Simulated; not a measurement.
# Ta2O5, PBE with spin-orbit coupling: a self-consistent calculation at fixed positions

Program: an electronic-structure code (development build), plane waves with its own PAW datasets. The cell is strained, with displaced atoms. It was generated, and needn't be a real material.

## Input

Lengths are in Å, energies in eV and positions fractional. Keys for the starting density, mixing and convergence are left out.

```yaml
crystal:
  lattice:
    - [2.58973417, 2.32840071, 0.00968112]
    - [2.59325666, -2.33231757, -0.01651621]
    - [1.82072543, -0.03237045, -5.49828581]
  atoms:
    - { symbol: Ta, position: [0.21328537, 0.20509734, 0.73749294] }
    - { symbol: Ta, position: [0.79148843, 0.79145786, 0.26569378] }
    - { symbol: O, position: [0.35574343, 0.01278641, 0.07260349] }
    - { symbol: O, position: [0.97162644, 0.66106698, 0.92831142] }
    - { symbol: O, position: [0.77872232, 0.40541843, 0.67788703] }
    - { symbol: O, position: [0.58237922, 0.22525948, 0.3263223] }
    - { symbol: O, position: [0.19014693, 0.78884954, 0.50697982] }
kpoints:
  mp_grid: { grid: [5, 5, 4], shift: [0.0, 0.5, 0.5] }
magnetization:
  noncollinear: true
  spin_orbit: true
scf:
  occupations: { method: cold, width: 0.24 }
hamiltonian:
  pseudopotentials: { kind: paw_fr }
  xc: pbe
basis:
  ecutwfc: 420
```

## Result

- Free energy: -22746.7734 eV per cell, -3249.5391 eV per atom (its zero depends on the PAW datasets)
- Energy extrapolated to zero smearing: -22746.7734 eV per cell
- Valence electrons: 56
- k-points at the start of the run: 50
- Spin: spinor wavefunctions, with every site's spin moment under 0.01 μB

Electrons near each atom are the smooth valence density's integral over a sphere (radii in Å: Ta 1.40, O 0.95). The spheres may overlap, only waves up to 11 Å⁻¹ are summed, and the values aren't ionic charges.

| Atom | Electrons |
|---|---|
| Ta 1 | 12.26 |
| Ta 2 | 12.18 |
| O 3 | 5.82 |
| O 4 | 5.80 |
| O 5 | 6.06 |
| O 6 | 6.02 |
| O 7 | 5.83 |

Long-wave Fourier components of the smooth valence density, as its integral over the cell times exp(-iG·r), in electrons:

| h k l | d, Å | Re | Im |
|---|---|---|---|
| 0 0 1 | 5.496 | -2.25 | 0.30 |
| 1 0 0 | 3.386 | 3.76 | -0.38 |
| 0 1 0 | 3.379 | 4.08 | 1.00 |
| 0 1 1 | 3.220 | 11.3 | -5.22 |
| 1 0 1 | 3.197 | 10.4 | 6.09 |
| 0 0 2 | 2.748 | -6.98 | -0.04 |
| 1 0 -1 | 2.646 | -6.40 | -8.00 |
| 0 1 -1 | 2.627 | -5.59 | 7.94 |
| 1 1 1 | 2.567 | -0.27 | -0.32 |
| 1 1 0 | 2.459 | -7.03 | 0.65 |
| 0 1 2 | 2.414 | -1.81 | 7.56 |
| 1 0 2 | 2.393 | -2.12 | -6.93 |
| 1 -1 0 | 2.330 | -2.07 | -14.4 |
| 1 1 2 | 2.212 | -3.74 | 0.07 |

This state isn't known to be the ground state.
